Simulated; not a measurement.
# K4V2, a composed functional: a self-consistent calculation at fixed positions

Program: an electronic-structure code (development build), plane waves with its own PAW datasets. The cell is a known structure type with other elements put in, at an estimated volume. It was generated, and needn't be a real material.

## Input

Lengths are in Å, energies in eV and positions fractional. Keys for the starting density, mixing and convergence are left out.

```yaml
crystal:
  lattice:
    - [3.27982803, 5.67509628, 0.0]
    - [3.27982803, -5.67509628, 0.0]
    - [0.0, 0.0, -6.91745588]
  atoms:
    - { symbol: K, position: [0.6667, 0.3333, 0.75] }
    - { symbol: K, position: [0.3333, 0.6667, 0.25] }
    - { symbol: V, position: [0.3333, 0.6667, 0.75], spin: 2.0 }
    - { symbol: V, position: [0.6667, 0.3333, 0.25], spin: 2.0 }
    - { symbol: K, position: [0.0, 0.0, 0.0] }
    - { symbol: K, position: [0.0, 0.0, 0.5] }
kpoints:
  mp_grid: { grid: [2, 2, 2], shift: [0, 0, 0] }
magnetization:
  spin_polarized: true
scf:
  occupations: { method: fermi_dirac }
hamiltonian:
  pseudopotentials: { kind: paw }
  xc:
    exchange: pbe
    correlation: pbe
    exx: { coeff: 0.393, omega: 0.132 }
basis:
  ecutwfc: 420
```

## Result

The hybrid ran on the mesh above. Its free energy and density were then corrected to a 3×3×3 mesh, by adding the change that a PBE run showed between the two meshes.

- Free energy: -11974.2866 eV per cell, -1995.7144 eV per atom (its zero depends on the PAW datasets)
- Valence electrons: 62
- Spin: collinear
- Total spin moment of the cell: about 8.9 μB

Electrons near each atom are the smooth valence density's integral over a sphere (radii in Å: K 1.40, V 1.40). The spheres may overlap, only waves up to 11 Å⁻¹ are summed, and the values aren't ionic charges. The spin moments are the program's own, from other spheres that don't overlap.

| Atom | Electrons | Spin moment, μB |
|---|---|---|
| K 1 | 7.84 | 0.04 |
| K 2 | 7.84 | 0.04 |
| V 3 | 11.73 | 3.62 |
| V 4 | 11.73 | 3.62 |
| K 5 | 7.83 | 0.01 |
| K 6 | 7.83 | 0.01 |

Long-wave Fourier components of the smooth valence density, as its integral over the cell times exp(-iG·r), in electrons:

| h k l | d, Å | Re | Im |
|---|---|---|---|
| 0 1 0 | 5.679 | -4.13 | 0.00 |
| 1 0 0 | 5.679 | -4.10 | 0.00 |
| 1 -1 0 | 5.675 | -4.12 | 0.00 |
| 0 1 1 | 4.389 | -6.68 | 0.05 |
| 0 1 -1 | 4.389 | 6.68 | 0.05 |
| 1 0 1 | 4.389 | 6.66 | 0.02 |
| 1 0 -1 | 4.389 | -6.66 | 0.02 |
| 1 -1 1 | 4.388 | -6.66 | -0.02 |
| 1 -1 -1 | 4.388 | 6.66 | -0.02 |
| 0 0 2 | 3.459 | -18.3 | 0.02 |
| 1 1 0 | 3.280 | 39.5 | 0.00 |
| 1 -2 0 | 3.277 | 39.5 | 0.00 |
| 2 -1 0 | 3.277 | 39.3 | 0.00 |
| 1 1 1 | 2.964 | 0.01 | -0.13 |

This state isn't known to be the ground state.
